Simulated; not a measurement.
# Yb2P2O8, r2SCAN: a self-consistent calculation at fixed positions

Program: an electronic-structure code (development build), plane waves with its own PAW datasets. The cell is a known structure type with other elements put in, at an estimated volume. It was generated, and needn't be a real material.

## Input

Lengths are in Å, energies in eV and positions fractional. Keys for the starting density, mixing and convergence are left out.

```yaml
crystal:
  lattice:
    - [-3.38512113, 3.38512113, 2.96019143]
    - [3.38512113, -3.38512113, 2.96019143]
    - [3.38512113, 3.38512113, -2.96019143]
  atoms:
    - { symbol: Yb, position: [0.875, 0.125, 0.75] }
    - { symbol: Yb, position: [0.125, 0.875, 0.25] }
    - { symbol: P, position: [0.625, 0.375, 0.25] }
    - { symbol: P, position: [0.375, 0.625, 0.75] }
    - { symbol: O, position: [0.2922, 0.2162, 0.076] }
    - { symbol: O, position: [0.2162, 0.6402, 0.924] }
    - { symbol: O, position: [0.6402, 0.2162, 0.424] }
    - { symbol: O, position: [0.2162, 0.2922, 0.576] }
    - { symbol: O, position: [0.7078, 0.7838, 0.924] }
    - { symbol: O, position: [0.7838, 0.7078, 0.424] }
    - { symbol: O, position: [0.3598, 0.7838, 0.576] }
    - { symbol: O, position: [0.7838, 0.3598, 0.076] }
kpoints:
  mp_grid: { grid: [4, 4, 4], shift: [0.5, 0.5, 0.5] }
magnetization:
  spin_polarized: false
scf:
  occupations: { method: gaussian, width: 0.013 }
  lower_state_search: standard
hamiltonian:
  pseudopotentials: { kind: paw }
  xc: r2scan
basis:
  ecutwfc: 500
```

## Result

- Free energy: -33693.2757 eV per cell, -2807.7730 eV per atom (its zero depends on the PAW datasets)
- Energy extrapolated to zero smearing: -33693.2733 eV per cell
- Valence electrons: 106
- k-points at the start of the run: 11
- Spin: not polarised

Electrons near each atom are the smooth valence density's integral over a sphere (radii in Å: Yb 1.40, P 1.39, O 0.95). The spheres may overlap, only waves up to 11 Å⁻¹ are summed, and the values aren't ionic charges.

| Atom | Electrons |
|---|---|
| Yb 1 | 22.06 |
| Yb 2 | 22.06 |
| P 3 | 10.51 |
| P 4 | 10.51 |
| O 5 | 6.00 |
| O 6 | 6.00 |
| O 7 | 6.00 |
| O 8 | 6.00 |
| O 9 | 6.00 |
| O 10 | 6.00 |
| O 11 | 6.00 |
| O 12 | 6.00 |

Long-wave Fourier components of the smooth valence density, as its integral over the cell times exp(-iG·r), in electrons:

| h k l | d, Å | Re | Im |
|---|---|---|---|
| 1 0 0 | 4.457 | 18.5 | 0.00 |
| 0 1 0 | 4.457 | 18.5 | 0.00 |
| 0 1 -1 | 4.457 | -18.5 | 0.00 |
| 1 0 -1 | 4.457 | 18.5 | 0.00 |
| 1 -1 1 | 3.385 | -46.8 | 0.00 |
| 1 -1 -1 | 3.385 | 46.8 | 0.00 |
| 0 1 -2 | 2.696 | -10.3 | 0.00 |
| 1 0 1 | 2.696 | -10.3 | 0.00 |
| 1 0 -2 | 2.696 | -10.3 | 0.00 |
| 2 -1 0 | 2.696 | -10.3 | 0.00 |
| 0 1 1 | 2.696 | 10.3 | 0.00 |
| 1 -2 0 | 2.696 | -10.3 | 0.00 |
| 1 -2 1 | 2.696 | -10.3 | 0.00 |
| 2 -1 -1 | 2.696 | 10.3 | 0.00 |

This state isn't known to be the ground state.
